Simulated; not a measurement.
# SO4Zn, r2SCAN: a self-consistent calculation at fixed positions

Program: an electronic-structure code (development build), plane waves with its own PAW datasets. The cell is strained, with displaced atoms. It was generated, and needn't be a real material.

## Input

Lengths are in Å, energies in eV and positions fractional. Keys for the starting density, mixing and convergence are left out.

```yaml
crystal:
  lattice:
    - [0.018466, 3.507339, 3.568745]
    - [3.484618, 0.009484, 3.577726]
    - [3.460595, 3.492298, 0.033507]
  atoms:
    - { symbol: S, position: [0.010069, 0.987108, 0.004235] }
    - { symbol: O, position: [0.880903, 0.873217, 0.87719] }
    - { symbol: O, position: [0.884533, 0.874518, 0.349559] }
    - { symbol: O, position: [0.36525, 0.870228, 0.880694] }
    - { symbol: O, position: [0.879384, 0.352224, 0.884666] }
    - { symbol: Zn, position: [0.761257, 0.74053, 0.743672] }
kpoints:
  mp_grid: { grid: [5, 5, 5], shift: [0.0, 0.5, 0.0] }
magnetization:
  spin_polarized: false
scf:
  occupations: { method: fermi_dirac, width: 0.1297 }
  lower_state_search: "off"
hamiltonian:
  pseudopotentials: { kind: paw }
  xc: r2scan
basis:
  ecutwfc: 500
```

## Result

- Free energy: -6498.4248 eV per cell, -1083.0708 eV per atom (its zero depends on the PAW datasets)
- Energy extrapolated to zero smearing: -6498.4248 eV per cell
- Valence electrons: 42
- k-points at the start of the run: 63
- Spin: not polarised

Electrons near each atom are the smooth valence density's integral over a sphere (radii in Å: S 1.32, O 0.95, Zn 1.40). The spheres may overlap, only waves up to 11 Å⁻¹ are summed, and the values aren't ionic charges.

| Atom | Electrons |
|---|---|
| S 1 | 10.71 |
| O 2 | 6.20 |
| O 3 | 6.35 |
| O 4 | 6.26 |
| O 5 | 6.23 |
| Zn 6 | 16.12 |

Long-wave Fourier components of the smooth valence density, as the integral over the cell of the density times exp(-iG·r), in electrons:

| h k l | d, Å | Re | Im |
|---|---|---|---|
| 1 1 1 | 4.070 | 11.8 | -15.9 |
| 0 1 0 | 4.056 | 10.5 | 16.8 |
| 1 0 0 | 4.042 | 12.0 | 16.0 |
| 0 0 1 | 4.019 | 11.3 | 15.8 |
| 1 1 0 | 3.556 | -4.77 | 0.20 |
| 1 0 1 | 3.495 | -4.91 | 0.07 |
| 0 1 1 | 3.463 | -4.92 | -0.66 |
| 2 1 1 | 2.501 | 9.05 | -0.33 |
| 1 2 1 | 2.496 | 9.03 | 0.86 |
| 0 1 -1 | 2.484 | 9.05 | 0.49 |
| 1 0 -1 | 2.466 | 8.94 | -0.37 |
| 1 -1 0 | 2.462 | 8.86 | -1.09 |
| 1 1 2 | 2.458 | 8.99 | -0.32 |
| 2 2 1 | 2.147 | -3.35 | 1.59 |

This state isn't known to be the ground state.
